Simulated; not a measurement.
# Os5TlSe, r2SCAN: a self-consistent calculation at fixed positions

Program: an electronic-structure code (development build), plane waves with its own PAW datasets. The cell is a known structure type with other elements put in, then strained and with its atoms displaced. It was generated, and needn't be a real material.

## Input

Lengths are in Å, energies in eV and positions fractional. Keys for the starting density, mixing and convergence are left out.

```yaml
crystal:
  lattice:
    - [4.143795, -0.025521, -0.043256]
    - [-0.025521, 4.295723, 0.11305]
    - [-0.075972, 0.198555, 7.194307]
  atoms:
    - { symbol: Os, position: [0.47588, 0.949122, 0.75669] }
    - { symbol: Os, position: [0.967297, 0.45381, 0.710035] }
    - { symbol: Os, position: [0.491672, 0.023322, 0.280371] }
    - { symbol: Os, position: [0.990367, 0.482079, 0.293443] }
    - { symbol: Os, position: [0.995655, 0.045955, 0.049932] }
    - { symbol: Tl, position: [0.520799, 0.50738, 0.007135] }
    - { symbol: Se, position: [0.940347, 0.999878, 0.482735] }
kpoints:
  mp_grid: { grid: [4, 4, 3], shift: [0.5, 0.5, 0.5] }
magnetization:
  spin_polarized: false
scf:
  occupations: { method: fermi_dirac, width: 0.0854 }
  lower_state_search: "off"
hamiltonian:
  pseudopotentials: { kind: paw }
  xc: r2scan
basis:
  ecutwfc: 500
```

## Result

- Free energy: -73914.3493 eV per cell, -10559.1928 eV per atom (its zero depends on the PAW datasets)
- Energy extrapolated to zero smearing: -73914.2288 eV per cell
- Valence electrons: 109
- k-points at the start of the run: 24
- Spin: not polarised

Electrons near each atom are the smooth valence density's integral over a sphere (radii in Å: Os 1.40, Tl 1.40, Se 1.40). The spheres may overlap, only waves up to 11 Å⁻¹ are summed, and the values aren't ionic charges.

| Atom | Electrons |
|---|---|
| Os 1 | 14.59 |
| Os 2 | 14.54 |
| Os 3 | 14.90 |
| Os 4 | 14.80 |
| Os 5 | 14.77 |
| Tl 6 | 11.59 |
| Se 7 | 15.51 |

Long-wave Fourier components of the smooth valence density, as its integral over the cell times exp(-iG·r), in electrons:

| h k l | d, Å | Re | Im |
|---|---|---|---|
| 0 0 1 | 7.186 | 0.89 | -6.19 |
| 0 1 0 | 4.291 | 14.8 | -5.75 |
| 1 0 0 | 4.143 | 14.3 | 6.88 |
| 0 1 1 | 3.774 | -10.7 | -5.14 |
| 1 0 -1 | 3.621 | -13.1 | 0.67 |
| 0 1 -1 | 3.600 | -2.38 | 3.05 |
| 0 0 2 | 3.593 | -10.5 | 0.88 |
| 1 0 1 | 3.558 | -12.6 | -7.98 |
| 1 -1 0 | 2.997 | -10.3 | 7.27 |
| 1 1 0 | 2.964 | -8.17 | -8.66 |
| 0 1 2 | 2.830 | 6.94 | 1.19 |
| 1 -1 -1 | 2.819 | 12.1 | 2.28 |
| 1 1 1 | 2.762 | 16.1 | -8.08 |
| 1 0 -2 | 2.742 | 11.1 | 9.98 |

This state isn't known to be the ground state.
